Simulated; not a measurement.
# Sn4Sb4Se4, PBE: a self-consistent calculation at fixed positions

Program: an electronic-structure code (development build), plane waves with its own PAW datasets. The cell is disordered. It was generated, and needn't be a real material.

## Input

Lengths are in Å, energies in eV and positions fractional. Keys for the starting density, mixing and convergence are left out.

```yaml
crystal:
  lattice:
    - [5.279649, 0.33714, 0.455255]
    - [-0.085117, 7.903732, 0.505237]
    - [-0.710357, 0.052754, 6.990188]
  atoms:
    - { symbol: Sn, position: [0.654642, 0.312386, 0.066761] }
    - { symbol: Sn, position: [0.147603, 0.353462, 0.863065] }
    - { symbol: Sn, position: [0.738432, 0.630553, 0.283358] }
    - { symbol: Sn, position: [0.440066, 0.939519, 0.108603] }
    - { symbol: Sb, position: [0.05093, 0.733519, 0.94491] }
    - { symbol: Sb, position: [0.962242, 0.947963, 0.398311] }
    - { symbol: Sb, position: [0.466406, 0.148776, 0.435032] }
    - { symbol: Sb, position: [0.772175, 0.051001, 0.786005] }
    - { symbol: Se, position: [0.55665, 0.651844, 0.893548] }
    - { symbol: Se, position: [0.975868, 0.307809, 0.401808] }
    - { symbol: Se, position: [0.605651, 0.433398, 0.624678] }
    - { symbol: Se, position: [0.153813, 0.621694, 0.561974] }
kpoints:
  mp_grid: { grid: [4, 3, 3], shift: [0.0, 0.5, 0.5] }
magnetization:
  spin_polarized: false
scf:
  occupations: { method: fermi_dirac }
  lower_state_search: "off"
hamiltonian:
  pseudopotentials: { kind: paw }
  xc: pbe
basis:
  ecutwfc: 420
```

## Result

- Free energy: -71907.0010 eV per cell, -5992.2501 eV per atom (its zero depends on the PAW datasets)
- Energy extrapolated to zero smearing: -71906.8834 eV per cell
- Valence electrons: 180
- k-points at the start of the run: 19
- Spin: not polarised

Electrons near each atom are the smooth valence density's integral over a sphere (radii in Å: Sn 1.40, Sb 1.40, Se 1.40). The spheres may overlap, only waves up to 11 Å⁻¹ are summed, and the values aren't ionic charges.

| Atom | Electrons |
|---|---|
| Sn 1 | 12.26 |
| Sn 2 | 12.15 |
| Sn 3 | 12.24 |
| Sn 4 | 12.26 |
| Sb 5 | 13.10 |
| Sb 6 | 13.05 |
| Sb 7 | 13.10 |
| Sb 8 | 13.07 |
| Se 9 | 15.11 |
| Se 10 | 15.02 |
| Se 11 | 15.00 |
| Se 12 | 14.95 |

Long-wave Fourier components of the smooth valence density, as its integral over the cell times exp(-iG·r), in electrons:

| h k l | d, Å | Re | Im |
|---|---|---|---|
| 0 1 0 | 7.886 | -15.3 | -2.65 |
| 0 0 1 | 7.007 | -5.50 | 5.29 |
| 0 1 1 | 5.439 | 0.00 | 0.80 |
| 1 0 0 | 5.300 | -0.03 | 20.1 |
| 0 1 -1 | 5.058 | 5.55 | 32.9 |
| 1 1 0 | 4.525 | 9.05 | 6.53 |
| 1 -1 0 | 4.283 | -7.55 | -5.77 |
| 1 0 -1 | 4.266 | -21.7 | 5.24 |
| 1 0 1 | 4.189 | -11.3 | 0.20 |
| 0 2 0 | 3.943 | -4.36 | -5.59 |
| 1 1 1 | 3.846 | -23.3 | 5.92 |
| 1 1 -1 | 3.757 | 14.6 | -25.0 |
| 1 -1 -1 | 3.747 | 17.6 | 0.46 |
| 1 -1 1 | 3.568 | -18.6 | 9.03 |

This state isn't known to be the ground state.
